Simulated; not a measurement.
# Al4Hg2Se8, a composed functional: a self-consistent calculation at fixed positions

Program: an electronic-structure code (development build), plane waves with its own PAW datasets. The cell is a slab in vacuum. It was generated, and needn't be a real material.

## Input

Lengths are in Å, energies in eV and positions fractional. Keys for the starting density, mixing and convergence are left out.

```yaml
crystal:
  lattice:
    - [5.720928, 0.0, 0.0]
    - [0.394645, 5.770565, 0.0]
    - [0.0, 0.0, 25.9928279]
  atoms:
    - { symbol: Al, position: [0.206304, 0.728898, 0.48003087] }
    - { symbol: Al, position: [0.683521, 0.211572, 0.67298672] }
    - { symbol: Hg, position: [0.171592, 0.172453, 0.37686245] }
    - { symbol: Hg, position: [0.68589, 0.694089, 0.57673113] }
    - { symbol: Se, position: [0.486401, 0.460401, 0.32701328] }
    - { symbol: Se, position: [0.941844, 0.976251, 0.51885302] }
    - { symbol: Se, position: [0.926776, 0.466346, 0.43885473] }
    - { symbol: Se, position: [0.439994, 0.955903, 0.63137031] }
    - { symbol: Se, position: [0.927152, 0.942085, 0.32979959] }
    - { symbol: Se, position: [0.436672, 0.439517, 0.52440535] }
    - { symbol: Se, position: [0.430026, 0.926584, 0.43661192] }
    - { symbol: Se, position: [0.972094, 0.446943, 0.62363253] }
    - { symbol: Al, position: [0.684358, 0.682928, 0.385614] }
    - { symbol: Al, position: [0.132157, 0.249744, 0.57858132] }
kpoints:
  mp_grid: { grid: [3, 3, 1], shift: [0.0, 0.0, 0.0] }
magnetization:
  spin_polarized: false
scf:
  occupations: { method: fermi_dirac }
  lower_state_search: "off"
hamiltonian:
  pseudopotentials: { kind: paw }
  xc:
    exchange: { pbe: { weight: 1.0, kappa: 0.796, mu: 0.2266 } }
    correlation: lda
efield:
  axis: 3
  dipole_correction: true
basis:
  ecutwfc: 420
```

## Result

- Free energy: -74133.4049 eV per cell, -5295.2432 eV per atom (its zero depends on the PAW datasets)
- Energy extrapolated to zero smearing: -74133.2750 eV per cell
- Valence electrons: 180
- k-points at the start of the run: 5
- Spin: not polarised

Electrons near each atom are the smooth valence density's integral over a sphere (radii in Å: Al 1.40, Hg 1.40, Se 1.40). The spheres may overlap, only waves up to 11 Å⁻¹ are summed, and the values aren't ionic charges.

| Atom | Electrons |
|---|---|
| Al 1 | 2.75 |
| Al 2 | 1.87 |
| Hg 3 | 18.74 |
| Hg 4 | 18.81 |
| Se 5 | 14.89 |
| Se 6 | 15.20 |
| Se 7 | 15.21 |
| Se 8 | 15.18 |
| Se 9 | 15.00 |
| Se 10 | 15.20 |
| Se 11 | 15.42 |
| Se 12 | 15.59 |
| Al 13 | 2.38 |
| Al 14 | 3.07 |

Long-wave Fourier components of the smooth valence density, as its integral over the cell times exp(-iG·r), in electrons:

| h k l | d, Å | Re | Im |
|---|---|---|---|
| 0 0 1 | 25.993 | -139 | -16.0 |
| 0 0 2 | 12.996 | 48.4 | 10.8 |
| 0 0 3 | 8.664 | 24.6 | 11.3 |
| 0 0 4 | 6.498 | -40.8 | -25.2 |
| 0 1 0 | 5.771 | 0.99 | 1.84 |
| 1 0 0 | 5.708 | 1.02 | 3.00 |
| 0 1 1 | 5.633 | -10.1 | -10.5 |
| 0 1 -1 | 5.633 | 11.4 | 2.20 |
| 1 0 1 | 5.575 | -12.2 | -10.0 |
| 1 0 -1 | 5.575 | 9.76 | 4.42 |
| 0 1 2 | 5.274 | 13.4 | 20.0 |
| 0 1 -2 | 5.274 | -22.0 | -2.63 |
| 1 0 2 | 5.226 | 19.9 | 14.7 |
| 1 0 -2 | 5.226 | -18.4 | -7.78 |

This state isn't known to be the ground state.
